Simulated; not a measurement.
# Cu2GeZnS4, PBE +U: a self-consistent calculation at fixed positions

Program: an electronic-structure code (development build), plane waves with its own PAW datasets. The cell is a known structure type with other elements put in, then strained and with its atoms displaced. It was generated, and needn't be a real material.

## Input

Lengths are in Å, energies in eV and positions fractional. Keys for the starting density, mixing and convergence are left out.

```yaml
crystal:
  lattice:
    - [-0.001081, 5.359911, 0.056204]
    - [5.592341, -0.001081, -0.085766]
    - [2.880057, 2.624089, -5.363029]
  atoms:
    - { symbol: Cu, position: [0.256048, 0.75587, 0.497513], spin: 1, spin_axis: [0.97949, 0.19371, 0.05538] }
    - { symbol: Cu, position: [0.748627, 0.24839, 0.495119], spin: 1, spin_axis: [0.08463, 0.62731, 0.77416] }
    - { symbol: Ge, position: [0.49932, 0.501796, 0.003728] }
    - { symbol: Zn, position: [0.002401, 0.996403, 0.006768] }
    - { symbol: S, position: [0.372148, 0.374027, 0.754509] }
    - { symbol: S, position: [0.621859, 0.13582, 0.239589] }
    - { symbol: S, position: [0.868677, 0.862356, 0.753088] }
    - { symbol: S, position: [0.140204, 0.618615, 0.237894] }
kpoints:
  mp_grid: { grid: [4, 4, 4], shift: [0.5, 0.0, 0.5] }
magnetization:
  noncollinear: true
  spin_orbit: false
scf:
  occupations: { method: gaussian, width: 0.0694 }
hamiltonian:
  pseudopotentials: { kind: paw }
  xc: pbe
  hubbard:
    sites: [{ species: Cu, l: d, u_eff: 6.7 }]
    projectors: all-electron-ortho-atomic
basis:
  ecutwfc: 420
```

## Result

- Free energy: -24475.0418 eV per cell, -3059.3802 eV per atom (its zero depends on the PAW datasets)
- Energy extrapolated to zero smearing: -24475.0418 eV per cell
- Valence electrons: 88
- k-points at the start of the run: 64
- Spin: spinor wavefunctions, with every site's spin moment under 0.01 μB

Electrons near each atom are the smooth valence density's integral over a sphere (radii in Å: Cu 1.40, Ge 1.40, Zn 1.40, S 1.32). The spheres may overlap, only waves up to 11 Å⁻¹ are summed, and the values aren't ionic charges.

| Atom | Electrons |
|---|---|
| Cu 1 | 18.63 |
| Cu 2 | 18.60 |
| Ge 3 | 13.14 |
| Zn 4 | 11.35 |
| S 5 | 5.38 |
| S 6 | 5.43 |
| S 7 | 5.39 |
| S 8 | 5.42 |

Eigenvalues of the Hubbard occupation matrices (spin and orbital together):

- Cu 1 3d: 0.99 0.99 0.99 0.99 0.99 0.99 0.99 0.99 0.99 0.99
- Cu 2 3d: 0.99 0.99 0.99 0.99 0.99 0.99 0.99 0.99 0.99 0.99

Long-wave Fourier components of the smooth valence density, as its integral over the cell times exp(-iG·r), in electrons:

| h k l | d, Å | Re | Im |
|---|---|---|---|
| 0 0 1 | 5.346 | -11.3 | -1.47 |
| 0 1 1 | 5.018 | -3.25 | 0.28 |
| 0 1 0 | 4.892 | -1.32 | 0.23 |
| 1 0 0 | 4.831 | -2.75 | -0.47 |
| 1 0 1 | 4.751 | -0.90 | -0.14 |
| 1 1 1 | 3.869 | -12.0 | -0.72 |
| 1 -1 0 | 3.868 | -12.0 | -0.07 |
| 1 -1 -1 | 3.190 | 48.0 | -11.8 |
| 1 1 2 | 3.144 | 48.8 | -11.9 |
| 1 1 0 | 3.124 | 47.9 | 10.3 |
| 1 -1 1 | 3.081 | 47.7 | 10.8 |
| 0 1 2 | 3.048 | 0.45 | 0.18 |
| 1 0 -1 | 2.996 | -0.36 | -0.30 |
| 0 1 -1 | 2.963 | -1.27 | 0.38 |

This state isn't known to be the ground state.
